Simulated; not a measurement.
# YbAg2Tb, PBE +U: a self-consistent calculation at fixed positions

Program: an electronic-structure code (development build), plane waves with its own PAW datasets. The cell is a known structure type with other elements put in, then strained and with its atoms displaced. It was generated, and needn't be a real material.

## Input

Lengths are in Å, energies in eV and positions fractional. Keys for the starting density, mixing and convergence are left out.

```yaml
crystal:
  lattice:
    - [0.006232, 3.463187, 3.434354]
    - [3.437724, 0.008394, 3.432192]
    - [3.45449, 3.477791, -0.008372]
  atoms:
    - { symbol: Yb, position: [0.928297, 0.061038, 0.987787], spin: 1.0 }
    - { symbol: Ag, position: [0.237652, 0.268117, 0.257675] }
    - { symbol: Ag, position: [0.733368, 0.780821, 0.768764] }
    - { symbol: Tb, position: [0.499034, 0.519966, 0.467525], spin: -6.0 }
kpoints:
  mp_grid: { grid: [5, 5, 5], shift: [0.5, 0.5, 0.0] }
magnetization:
  spin_polarized: true
scf:
  occupations: { method: fermi_dirac }
hamiltonian:
  pseudopotentials: { kind: paw }
  xc: pbe
  hubbard:
    projectors: all-electron-ortho-atomic
    sites:
      - { species: Tb, l: f, u: 5.77, j: 0.98 }
      - { species: Yb, l: f, u: 3.06, j: 0.49 }
basis:
  ecutwfc: 420
```

## Result

- Free energy: -38919.5001 eV per cell, -9729.8750 eV per atom (its zero depends on the PAW datasets)
- Energy extrapolated to zero smearing: -38919.4552 eV per cell
- Valence electrons: 81
- k-points at the start of the run: 63
- Spin: collinear
- Total spin moment of the cell: about -6.3 μB

Electrons near each atom are the smooth valence density's integral over a sphere (radii in Å: Yb 1.40, Ag 1.40, Tb 1.40). The spheres may overlap, only waves up to 11 Å⁻¹ are summed, and the values aren't ionic charges. The spin moments are the program's own, from other spheres that don't overlap.

| Atom | Electrons | Spin moment, μB |
|---|---|---|
| Yb 1 | 22.28 | 0.00 |
| Ag 2 | 18.28 | -0.01 |
| Ag 3 | 18.29 | -0.01 |
| Tb 4 | 16.85 | -6.05 |

Long-wave Fourier components of the smooth valence density, as its integral over the cell times exp(-iG·r), in electrons:

| h k l | d, Å | Re | Im |
|---|---|---|---|
| 0 0 1 | 3.998 | 6.42 | -1.44 |
| 1 1 1 | 3.985 | 3.19 | 1.81 |
| 1 0 0 | 3.975 | 2.85 | 8.12 |
| 0 1 0 | 3.972 | 5.05 | -5.54 |
| 1 0 1 | 3.466 | 0.07 | 11.4 |
| 0 1 1 | 3.443 | 2.73 | 2.12 |
| 1 1 0 | 3.437 | 2.69 | 1.42 |
| 1 1 2 | 2.451 | 43.7 | 1.08 |
| 0 1 -1 | 2.443 | 42.9 | -10.9 |
| 2 1 1 | 2.439 | 42.3 | 7.72 |
| 1 0 -1 | 2.436 | 43.3 | 6.99 |
| 1 -1 0 | 2.435 | 39.4 | 16.9 |
| 1 2 1 | 2.429 | 43.2 | -9.93 |
| 1 0 2 | 2.093 | 1.97 | 3.97 |

This state isn't known to be the ground state. An open f shell has many self-consistent states, and a run often ends in a higher one.
